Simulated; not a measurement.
# Mg4Pt2Si2As3Sc3, BLYP: a self-consistent calculation at fixed positions

Program: an electronic-structure code (development build), plane waves with its own PAW datasets. The cell is a stack of two films. It was generated, and needn't be a real material.

## Input

Lengths are in Å, energies in eV and positions fractional. Keys for the starting density, mixing and convergence are left out.

```yaml
crystal:
  lattice:
    - [4.115177, -0.039243, 0.039327]
    - [2.091573, -3.531465, -0.049658]
    - [0.181048, 0.368504, 19.323234]
  atoms:
    - { symbol: Mg, position: [0.530554, 0.858835, 0.120934] }
    - { symbol: Mg, position: [0.788701, 0.277944, 0.37562] }
    - { symbol: Mg, position: [0.508179, 0.852377, 0.286023] }
    - { symbol: Mg, position: [0.793337, 0.311461, 0.043924] }
    - { symbol: Pt, position: [0.392327, 0.92525, 0.456862] }
    - { symbol: Pt, position: [0.922971, 0.148921, 0.203418] }
    - { symbol: Si, position: [0.202156, 0.502462, 0.452736] }
    - { symbol: Si, position: [0.130661, 0.591171, 0.187578] }
    - { symbol: As, position: [0.559224, 0.431756, 0.529562] }
    - { symbol: As, position: [0.901477, 0.758858, 0.689329] }
    - { symbol: As, position: [0.274546, 0.020772, 0.854899] }
    - { symbol: Sc, position: [0.20586, 0.036908, 0.603734] }
    - { symbol: Sc, position: [0.598135, 0.409848, 0.766249] }
    - { symbol: Sc, position: [0.93531, 0.67149, 0.931117] }
kpoints:
  mp_grid: { grid: [5, 5, 1], shift: [0.5, 0.0, 0.0] }
magnetization:
  spin_polarized: false
scf:
  occupations: { method: fermi_dirac, width: 0.0491 }
  lower_state_search: "off"
hamiltonian:
  pseudopotentials: { kind: paw }
  xc: blyp
basis:
  ecutwfc: 420
```

## Result

- Free energy: -55112.7165 eV per cell, -3936.6226 eV per atom (its zero depends on the PAW datasets)
- Energy extrapolated to zero smearing: -55112.7006 eV per cell
- Valence electrons: 162
- k-points at the start of the run: 13
- Spin: not polarised

Electrons near each atom are the smooth valence density's integral over a sphere (radii in Å: Mg 1.40, Pt 1.40, Si 1.40, As 1.40, Sc 1.40). The spheres may overlap, only waves up to 11 Å⁻¹ are summed, and the values aren't ionic charges.

| Atom | Electrons |
|---|---|
| Mg 1 | 9.24 |
| Mg 2 | 9.13 |
| Mg 3 | 9.01 |
| Mg 4 | 9.01 |
| Pt 5 | 17.67 |
| Pt 6 | 17.50 |
| Si 7 | 4.78 |
| Si 8 | 4.38 |
| As 9 | 14.84 |
| As 10 | 14.23 |
| As 11 | 14.21 |
| Sc 12 | 9.60 |
| Sc 13 | 9.45 |
| Sc 14 | 9.43 |

Long-wave Fourier components of the smooth valence density, as its integral over the cell times exp(-iG·r), in electrons:

| h k l | d, Å | Re | Im |
|---|---|---|---|
| 0 0 1 | 19.309 | -15.5 | -2.48 |
| 0 0 2 | 9.655 | -0.38 | -3.22 |
| 0 0 3 | 6.436 | -24.3 | 0.25 |
| 0 0 4 | 4.827 | 3.59 | 15.1 |
| 0 0 5 | 3.862 | -6.97 | -10.5 |
| 1 1 0 | 3.580 | 11.6 | -36.1 |
| 1 1 -1 | 3.522 | 7.26 | 10.6 |
| 1 0 0 | 3.519 | -8.45 | 11.4 |
| 1 1 1 | 3.518 | -25.5 | -4.85 |
| 0 1 0 | 3.509 | 19.8 | -0.06 |
| 1 0 1 | 3.484 | 30.0 | 13.2 |
| 0 1 -1 | 3.477 | 11.0 | 9.65 |
| 1 0 -1 | 3.440 | 7.36 | 3.18 |
| 0 1 1 | 3.429 | -9.98 | -10.3 |

This state isn't known to be the ground state.
